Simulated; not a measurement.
# YB6, PBE: a self-consistent calculation at fixed positions

Program: an electronic-structure code (development build), plane waves with its own PAW datasets. The cell is a known structure type with other elements put in, then strained and with its atoms displaced. It was generated, and needn't be a real material.

## Input

Lengths are in Å, energies in eV and positions fractional. Keys for the starting density, mixing and convergence are left out.

```yaml
crystal:
  lattice:
    - [4.075517, -0.104191, 0.051368]
    - [-0.104191, 4.183905, 0.0745]
    - [0.051368, 0.0745, 4.027463]
  atoms:
    - { symbol: "Y", position: [0.023299, 0.979429, 0.022505] }
    - { symbol: B, position: [0.220613, 0.523527, 0.48262] }
    - { symbol: B, position: [0.501117, 0.192868, 0.531733] }
    - { symbol: B, position: [0.791401, 0.496746, 0.535985] }
    - { symbol: B, position: [0.502443, 0.801373, 0.475433] }
    - { symbol: B, position: [0.507209, 0.508853, 0.219095] }
    - { symbol: B, position: [0.501847, 0.5141, 0.794941] }
kpoints:
  mp_grid: { grid: [5, 4, 5], shift: [0.5, 0.0, 0.0] }
magnetization:
  spin_polarized: false
scf:
  occupations: { method: fermi_dirac }
  lower_state_search: "off"
hamiltonian:
  pseudopotentials: { kind: paw }
  xc: pbe
basis:
  ecutwfc: 420
```

## Result

- Free energy: -4785.7308 eV per cell, -683.6758 eV per atom (its zero depends on the PAW datasets)
- Energy extrapolated to zero smearing: -4785.7188 eV per cell
- Valence electrons: 29
- k-points at the start of the run: 51
- Spin: not polarised

Electrons near each atom are the smooth valence density's integral over a sphere (radii in Å: Y 1.40, B 1.15). The spheres may overlap, only waves up to 11 Å⁻¹ are summed, and the values aren't ionic charges.

| Atom | Electrons |
|---|---|
| Y 1 | 8.75 |
| B 2 | 3.82 |
| B 3 | 3.54 |
| B 4 | 3.72 |
| B 5 | 3.85 |
| B 6 | 3.84 |
| B 7 | 3.80 |

Long-wave Fourier components of the smooth valence density, as its integral over the cell times exp(-iG·r), in electrons:

| h k l | d, Å | Re | Im |
|---|---|---|---|
| 0 1 0 | 4.178 | 0.13 | 1.54 |
| 1 0 0 | 4.071 | -0.34 | -0.91 |
| 0 0 1 | 4.024 | -0.11 | -0.71 |
| 1 -1 0 | 2.993 | 6.06 | -1.29 |
| 0 1 1 | 2.954 | 6.73 | -0.34 |
| 1 0 1 | 2.901 | 5.80 | -1.36 |
| 0 1 -1 | 2.846 | 5.33 | 1.25 |
| 1 1 0 | 2.844 | 6.21 | -0.34 |
| 1 0 -1 | 2.824 | 6.54 | -0.01 |
| 1 -1 -1 | 2.410 | 4.99 | -0.50 |
| 1 -1 1 | 2.394 | 5.85 | -1.68 |
| 1 1 1 | 2.372 | 5.08 | -0.74 |
| 1 1 -1 | 2.276 | 4.61 | 0.47 |
| 0 2 0 | 2.089 | 4.61 | 0.37 |

This state isn't known to be the ground state.
